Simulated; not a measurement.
# DyH2, PBE: a self-consistent calculation at fixed positions

Program: an electronic-structure code (development build), plane waves with its own PAW datasets. The cell is strained, with displaced atoms. It was generated, and needn't be a real material.

## Input

Lengths are in Å, energies in eV and positions fractional. Keys for the starting density, mixing and convergence are left out.

```yaml
crystal:
  lattice:
    - [0.027085, 2.531417, 2.561494]
    - [2.514862, -5.0e-05, 2.58863]
    - [2.538659, 2.58235, -0.023847]
  atoms:
    - { symbol: Dy, position: [0.028742, 0.922821, 0.945726], spin: 5.0 }
    - { symbol: H, position: [0.206902, 0.275664, 0.238788], spin: 0.0 }
    - { symbol: H, position: [0.742766, 0.664096, 0.839697], spin: 0.0 }
kpoints:
  mp_grid: { grid: [6, 6, 6], shift: [0.5, 0.5, 0.5] }
magnetization:
  spin_polarized: true
scf:
  occupations: { method: methfessel_paxton, width: 0.2447 }
hamiltonian:
  pseudopotentials: { kind: paw }
  xc: pbe
basis:
  ecutwfc: 420
```

## Result

- Free energy: -10638.3351 eV per cell, -3546.1117 eV per atom (its zero depends on the PAW datasets)
- Energy extrapolated to zero smearing: -10638.3244 eV per cell
- Valence electrons: 22
- k-points at the start of the run: 108
- Spin: collinear
- Total spin moment of the cell: about 4.8 μB

Electrons near each atom are the smooth valence density's integral over a sphere (radii in Å: Dy 1.40, H 0.66). The spheres may overlap, only waves up to 11 Å⁻¹ are summed, and the values aren't ionic charges. The spin moments are the program's own, from other spheres that don't overlap.

| Atom | Electrons | Spin moment, μB |
|---|---|---|
| Dy 1 | 17.96 | 4.50 |
| H 2 | 0.73 | 0.00 |
| H 3 | 0.73 | 0.00 |

Long-wave Fourier components of the smooth valence density, as the integral over the cell of the density times exp(-iG·r), in electrons:

| h k l | d, Å | Re | Im |
|---|---|---|---|
| 0 0 1 | 2.984 | 12.3 | 4.07 |
| 1 1 1 | 2.948 | 9.81 | 7.44 |
| 0 1 0 | 2.947 | 10.5 | 5.68 |
| 1 0 0 | 2.906 | 12.3 | -2.17 |
| 1 1 0 | 2.587 | 9.45 | 2.91 |
| 1 0 1 | 2.556 | 9.73 | 1.90 |
| 0 1 1 | 2.513 | 6.08 | 8.17 |
| 0 1 -1 | 1.836 | 8.26 | 1.39 |
| 1 1 2 | 1.810 | 4.95 | 6.19 |
| 1 2 1 | 1.804 | 3.98 | 7.00 |
| 1 0 -1 | 1.801 | 7.27 | -3.42 |
| 2 1 1 | 1.800 | 7.49 | 3.57 |
| 1 -1 0 | 1.774 | 6.49 | -4.54 |
| 1 1 -1 | 1.565 | 5.63 | -0.38 |

This state isn't known to be the ground state. An open f shell has many self-consistent states, and a run often ends in a higher one.
